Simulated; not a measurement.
# Pd2Si2La, HSE06: a self-consistent calculation at fixed positions

Program: an electronic-structure code (development build), plane waves with its own PAW datasets. The cell is a known structure type with other elements put in, at an estimated volume. It was generated, and needn't be a real material.

## Input

Lengths are in Å, energies in eV and positions fractional. Keys for the starting density, mixing and convergence are left out.

```yaml
crystal:
  lattice:
    - [0.0, 4.212961, 0.0]
    - [4.212961, 0.0, 0.0]
    - [2.10648, 2.10648, -4.93126]
  atoms:
    - { symbol: Pd, position: [0.75, 0.25, 0.5] }
    - { symbol: Pd, position: [0.25, 0.75, 0.5] }
    - { symbol: Si, position: [0.375, 0.375, 0.25] }
    - { symbol: Si, position: [0.625, 0.625, 0.75] }
    - { symbol: La, position: [0.0, 0.0, 0.0] }
kpoints:
  mp_grid: { grid: [3, 3, 3], shift: [0, 0, 0] }
magnetization:
  spin_polarized: false
scf:
  occupations: { method: fermi_dirac }
hamiltonian:
  pseudopotentials: { kind: paw }
  xc: hse06
basis:
  ecutwfc: 420
```

## Result

The hybrid ran on the mesh above. Its free energy and density were then corrected to a 5×5×4 mesh, by adding the change that a PBE run showed between the two meshes.

- Free energy: -21482.7793 eV per cell, -4296.5559 eV per atom (its zero depends on the PAW datasets)
- Valence electrons: 55
- k-points at the start of the run: 6
- Spin: not polarised

Electrons near each atom are the smooth valence density's integral over a sphere (radii in Å: Pd 1.40, Si 1.40, La 1.40). The spheres may overlap, only waves up to 11 Å⁻¹ are summed, and the values aren't ionic charges.

| Atom | Electrons |
|---|---|
| Pd 1 | 17.65 |
| Pd 2 | 17.65 |
| Si 3 | 3.67 |
| Si 4 | 3.67 |
| La 5 | 8.21 |

Long-wave Fourier components of the smooth valence density, as its integral over the cell times exp(-iG·r), in electrons:

| h k l | d, Å | Re | Im |
|---|---|---|---|
| 0 0 1 | 4.931 | -23.1 | 0.00 |
| 0 1 0 | 3.874 | 3.07 | 0.00 |
| 1 0 0 | 3.874 | 3.07 | 0.00 |
| 0 1 1 | 3.874 | 3.07 | 0.00 |
| 1 0 1 | 3.874 | 3.07 | 0.00 |
| 1 -1 0 | 2.979 | -17.3 | 0.00 |
| 1 1 1 | 2.979 | -17.3 | 0.00 |
| 0 1 -1 | 2.592 | 3.82 | 0.00 |
| 1 0 -1 | 2.592 | 3.82 | 0.00 |
| 0 1 2 | 2.592 | 3.82 | 0.00 |
| 1 0 2 | 2.592 | 3.82 | 0.00 |
| 1 1 0 | 2.550 | 23.0 | 0.00 |
| 1 1 2 | 2.550 | 23.0 | 0.00 |
| 1 -1 1 | 2.550 | 23.0 | 0.00 |

This state isn't known to be the ground state.
